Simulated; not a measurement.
# LuB2Rh3, r2SCAN: a self-consistent calculation at fixed positions

Program: an electronic-structure code (development build), plane waves with its own PAW datasets. The cell is a known structure type with other elements put in, then strained and with its atoms displaced. It was generated, and needn't be a real material.

## Input

Lengths are in Å, energies in eV and positions fractional. Keys for the starting density, mixing and convergence are left out.

```yaml
crystal:
  lattice:
    - [4.997666, 0.094939, 0.049078]
    - [-2.416613, 4.218619, -0.007921]
    - [0.030037, 0.011744, 3.052507]
  atoms:
    - { symbol: Lu, position: [0.044636, 0.023756, 0.041472] }
    - { symbol: B, position: [0.296417, 0.641783, 0.014933] }
    - { symbol: B, position: [0.694763, 0.334233, 0.04361] }
    - { symbol: Rh, position: [0.465449, 0.97577, 0.541016] }
    - { symbol: Rh, position: [0.503833, 0.515925, 0.545118] }
    - { symbol: Rh, position: [0.018423, 0.550455, 0.489176] }
kpoints:
  mp_grid: { grid: [4, 4, 6], shift: [0.5, 0.5, 0.0] }
magnetization:
  spin_polarized: false
scf:
  occupations: { method: gaussian, width: 0.0242 }
  lower_state_search: "off"
hamiltonian:
  pseudopotentials: { kind: paw }
  xc: r2scan
basis:
  ecutwfc: 500
```

## Result

- Free energy: -34302.8617 eV per cell, -5717.1436 eV per atom (its zero depends on the PAW datasets)
- Energy extrapolated to zero smearing: -34302.8612 eV per cell
- Valence electrons: 82
- k-points at the start of the run: 48
- Spin: not polarised

Electrons near each atom are the smooth valence density's integral over a sphere (radii in Å: Lu 1.40, B 1.15, Rh 1.40). The spheres may overlap, only waves up to 11 Å⁻¹ are summed, and the values aren't ionic charges.

| Atom | Electrons |
|---|---|
| Lu 1 | 23.32 |
| B 2 | 3.89 |
| B 3 | 3.28 |
| Rh 4 | 17.50 |
| Rh 5 | 17.27 |
| Rh 6 | 17.70 |

Long-wave Fourier components of the smooth valence density, as its integral over the cell times exp(-iG·r), in electrons:

| h k l | d, Å | Re | Im |
|---|---|---|---|
| 1 0 0 | 4.383 | 5.06 | -9.95 |
| 0 1 0 | 4.264 | 5.00 | 4.36 |
| 1 -1 0 | 4.240 | 4.60 | -5.07 |
| 0 0 1 | 3.052 | -12.2 | 0.05 |
| 1 0 1 | 2.529 | 21.4 | -10.6 |
| 1 1 0 | 2.512 | 8.03 | -6.74 |
| 2 -1 0 | 2.497 | 6.40 | -4.89 |
| 1 -1 1 | 2.492 | 21.4 | -2.92 |
| 0 1 1 | 2.490 | 20.7 | -10.5 |
| 1 0 -1 | 2.481 | 22.2 | 7.58 |
| 0 1 -1 | 2.473 | 22.9 | -3.83 |
| 1 -1 -1 | 2.462 | 22.8 | 2.67 |
| 1 -2 0 | 2.431 | 6.95 | 3.53 |
| 2 0 0 | 2.192 | 32.3 | -6.20 |

This state isn't known to be the ground state.
